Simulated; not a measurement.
# N2Se2Rb2, Hartree-Fock: a self-consistent calculation at fixed positions

Program: an electronic-structure code (development build), plane waves with its own PAW datasets. The cell is a known structure type with other elements put in, at an estimated volume. It was generated, and needn't be a real material.

## Input

Lengths are in Å, energies in eV and positions fractional. Keys for the starting density, mixing and convergence are left out.

```yaml
crystal:
  lattice:
    - [4.443409, 0.0, 0.0]
    - [0.0, 4.443409, 0.0]
    - [0.0, 0.0, 7.28683]
  atoms:
    - { symbol: "N", position: [0.0, 0.0, 0.0] }
    - { symbol: "N", position: [0.5, 0.5, 0.0] }
    - { symbol: Se, position: [0.0, 0.5, 0.1798] }
    - { symbol: Se, position: [0.5, 0.0, 0.8202] }
    - { symbol: Rb, position: [0.0, 0.5, 0.6576] }
    - { symbol: Rb, position: [0.5, 0.0, 0.3424] }
kpoints:
  mp_grid: { grid: [2, 2, 2], shift: [0, 0, 0] }
magnetization:
  spin_polarized: false
scf:
  occupations: { method: fermi_dirac }
hamiltonian:
  pseudopotentials: { kind: paw }
  xc: hf
basis:
  ecutwfc: 420
```

## Result

The hybrid ran on the mesh above. Its free energy and density were then corrected to a 4×4×3 mesh, by adding the change that a PBE run showed between the two meshes.

- Free energy: -18055.2765 eV per cell, -3009.2128 eV per atom (its zero depends on the PAW datasets)
- Valence electrons: 60
- k-points at the start of the run: 6
- Spin: not polarised

Electrons near each atom are the smooth valence density's integral over a sphere (radii in Å: N 1.02, Se 1.40, Rb 1.40). The spheres may overlap, only waves up to 11 Å⁻¹ are summed, and the values aren't ionic charges.

| Atom | Electrons |
|---|---|
| N 1 | 4.07 |
| N 2 | 4.07 |
| Se 3 | 14.89 |
| Se 4 | 14.89 |
| Rb 5 | 7.49 |
| Rb 6 | 7.49 |

Long-wave Fourier components of the smooth valence density, as its integral over the cell times exp(-iG·r), in electrons:

| h k l | d, Å | Re | Im |
|---|---|---|---|
| 0 0 1 | 7.287 | 13.7 | 0.00 |
| 0 1 1 | 3.794 | 0.00 | 13.6 |
| 0 1 -1 | 3.794 | 0.00 | -13.6 |
| 1 0 1 | 3.794 | 0.00 | -13.6 |
| 1 0 -1 | 3.794 | 0.00 | 13.6 |
| 0 0 2 | 3.643 | -12.8 | 0.00 |
| 1 1 0 | 3.142 | -24.6 | 0.00 |
| 1 -1 0 | 3.142 | -24.6 | 0.00 |
| 1 1 1 | 2.885 | 1.56 | 0.00 |
| 1 1 -1 | 2.885 | 1.56 | 0.00 |
| 1 -1 1 | 2.885 | 1.56 | 0.00 |
| 1 -1 -1 | 2.885 | 1.56 | 0.00 |
| 0 1 2 | 2.817 | 0.00 | 23.0 |
| 0 1 -2 | 2.817 | 0.00 | -23.0 |

This state isn't known to be the ground state.
